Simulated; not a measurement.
# Gd4In2Ge4, PBE: a self-consistent calculation at fixed positions

Program: an electronic-structure code (development build), plane waves with its own PAW datasets. The cell is a known structure type with other elements put in, then strained and with its atoms displaced. It was generated, and needn't be a real material.

## Input

Lengths are in Å, energies in eV and positions fractional. Keys for the starting density, mixing and convergence are left out.

```yaml
crystal:
  lattice:
    - [7.647139, 0.131664, -0.063865]
    - [0.131664, 7.583262, -0.075686]
    - [-0.036643, -0.043426, 4.269747]
  atoms:
    - { symbol: Gd, position: [0.173866, 0.678867, 0.510479] }
    - { symbol: Gd, position: [0.288639, 0.159727, 0.577545] }
    - { symbol: Gd, position: [0.829832, 0.320802, 0.411868] }
    - { symbol: Gd, position: [0.670605, 0.837466, 0.518766] }
    - { symbol: In, position: [0.954294, 0.010552, 0.956547] }
    - { symbol: In, position: [0.519118, 0.521169, 0.883509] }
    - { symbol: Ge, position: [0.436778, 0.857035, 0.982387] }
    - { symbol: Ge, position: [0.126371, 0.385699, 0.909394] }
    - { symbol: Ge, position: [0.591963, 0.127738, 0.077254] }
    - { symbol: Ge, position: [0.890082, 0.627725, 0.048211] }
kpoints:
  mp_grid: { grid: [3, 3, 4], shift: [0.0, 0.0, 0.5] }
magnetization:
  spin_polarized: false
scf:
  occupations: { method: fermi_dirac }
  lower_state_search: "off"
hamiltonian:
  pseudopotentials: { kind: paw }
  xc: pbe
basis:
  ecutwfc: 420
```

## Result

- Free energy: -65681.5487 eV per cell, -6568.1549 eV per atom (its zero depends on the PAW datasets)
- Energy extrapolated to zero smearing: -65679.8595 eV per cell
- Valence electrons: 154
- k-points at the start of the run: 18
- Spin: not polarised

Electrons near each atom are the smooth valence density's integral over a sphere (radii in Å: Gd 1.40, In 1.40, Ge 1.40). The spheres may overlap, only waves up to 11 Å⁻¹ are summed, and the values aren't ionic charges.

| Atom | Electrons |
|---|---|
| Gd 1 | 15.82 |
| Gd 2 | 15.93 |
| Gd 3 | 15.89 |
| Gd 4 | 15.96 |
| In 5 | 11.46 |
| In 6 | 11.48 |
| Ge 7 | 13.17 |
| Ge 8 | 13.10 |
| Ge 9 | 13.05 |
| Ge 10 | 13.00 |

Long-wave Fourier components of the smooth valence density, as its integral over the cell times exp(-iG·r), in electrons:

| h k l | d, Å | Re | Im |
|---|---|---|---|
| 1 0 0 | 7.643 | -0.56 | 4.17 |
| 0 1 0 | 7.579 | 1.60 | 2.55 |
| 1 1 0 | 5.476 | -20.7 | -1.98 |
| 1 -1 0 | 5.292 | -15.6 | 9.50 |
| 0 0 1 | 4.269 | 8.70 | 9.49 |
| 2 0 0 | 3.821 | -1.41 | -4.02 |
| 0 2 0 | 3.789 | -10.7 | -4.09 |
| 1 0 -1 | 3.753 | -23.2 | 9.63 |
| 0 1 -1 | 3.751 | 0.94 | 2.49 |
| 1 0 1 | 3.701 | 14.7 | 2.13 |
| 0 1 1 | 3.688 | -3.05 | -1.74 |
| 2 1 0 | 3.460 | 6.06 | 10.9 |
| 1 2 0 | 3.442 | -11.2 | 0.36 |
| 1 1 -1 | 3.410 | -3.48 | 6.45 |

This state isn't known to be the ground state.
